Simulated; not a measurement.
# Ru2Si2Gd2, a composed functional +U: a self-consistent calculation at fixed positions

Program: an electronic-structure code (development build), plane waves with its own PAW datasets. The cell matches entry 1536480 of the Crystallography Open Database, at 1.026 times its volume per atom.

## Input

Lengths are in Å, energies in eV and positions fractional. Keys for the starting density, mixing and convergence are left out.

```yaml
crystal:
  lattice:
    - [4.208516, 0.0, 0.0]
    - [0.0, 4.208516, 0.0]
    - [0.0, 0.0, 6.642052]
  atoms:
    - { symbol: Ru, position: [0.75, 0.25, 0.0] }
    - { symbol: Ru, position: [0.25, 0.75, 0.0] }
    - { symbol: Si, position: [0.25, 0.25, 0.175] }
    - { symbol: Si, position: [0.75, 0.75, 0.825] }
    - { symbol: Gd, position: [0.25, 0.25, 0.679] }
    - { symbol: Gd, position: [0.75, 0.75, 0.321] }
kpoints:
  mp_grid: { grid: [4, 4, 3], shift: [0.5, 0.5, 0.5] }
magnetization:
  spin_polarized: false
scf:
  occupations: { method: fermi_dirac }
hamiltonian:
  pseudopotentials: { kind: paw }
  xc: { exchange: rpbe, correlation: lda }
  hubbard:
    projectors: all-electron-ortho-atomic
    sites:
      - { species: Gd, l: f, u_eff: 3.94 }
      - { species: Ru, l: d, u_eff: 3.14 }
basis:
  ecutwfc: 420
```

## Result

- Free energy: -31993.2822 eV per cell, -5332.2137 eV per atom (its zero depends on the PAW datasets)
- Energy extrapolated to zero smearing: -31993.2177 eV per cell
- Valence electrons: 76
- k-points at the start of the run: 24 (the crystal's symmetry wasn't imposed)
- Spin: not polarised

Electrons near each atom are the smooth valence density's integral over a sphere (radii in Å: Ru 1.40, Si 1.40, Gd 1.40). The spheres may overlap, only waves up to 11 Å⁻¹ are summed, and the values aren't ionic charges.

| Atom | Electrons |
|---|---|
| Ru 1 | 15.63 |
| Ru 2 | 15.63 |
| Si 3 | 3.86 |
| Si 4 | 3.86 |
| Gd 5 | 16.02 |
| Gd 6 | 16.02 |

Eigenvalues of the Hubbard occupation matrices (for one spin):

- Ru 1 4d: 0.64 0.76 0.81 0.82 0.82
- Ru 2 4d: 0.64 0.76 0.81 0.82 0.82
- Gd 5 4f: 0.00 0.00 0.00 0.97 0.97 0.97 0.97
- Gd 6 4f: 0.00 0.00 0.00 0.97 0.97 0.97 0.97

Long-wave Fourier components of the smooth valence density, as its integral over the cell times exp(-iG·r), in electrons:

| h k l | d, Å | Re | Im |
|---|---|---|---|
| 0 0 1 | 6.642 | 18.2 | 0.00 |
| 0 1 1 | 3.555 | 18.8 | 0.00 |
| 0 1 -1 | 3.555 | -18.8 | 0.00 |
| 1 0 1 | 3.555 | 18.8 | 0.00 |
| 1 0 -1 | 3.555 | -18.8 | 0.00 |
| 0 0 2 | 3.321 | 4.87 | 0.00 |
| 1 1 0 | 2.976 | -4.05 | 0.00 |
| 1 -1 0 | 2.976 | 4.03 | 0.00 |
| 1 1 1 | 2.716 | 25.6 | 0.00 |
| 1 1 -1 | 2.716 | 25.6 | 0.00 |
| 1 -1 1 | 2.716 | -25.6 | 0.00 |
| 1 -1 -1 | 2.716 | -25.6 | 0.00 |
| 0 1 2 | 2.607 | -15.6 | 0.00 |
| 0 1 -2 | 2.607 | 15.6 | 0.00 |

This state isn't known to be the ground state.
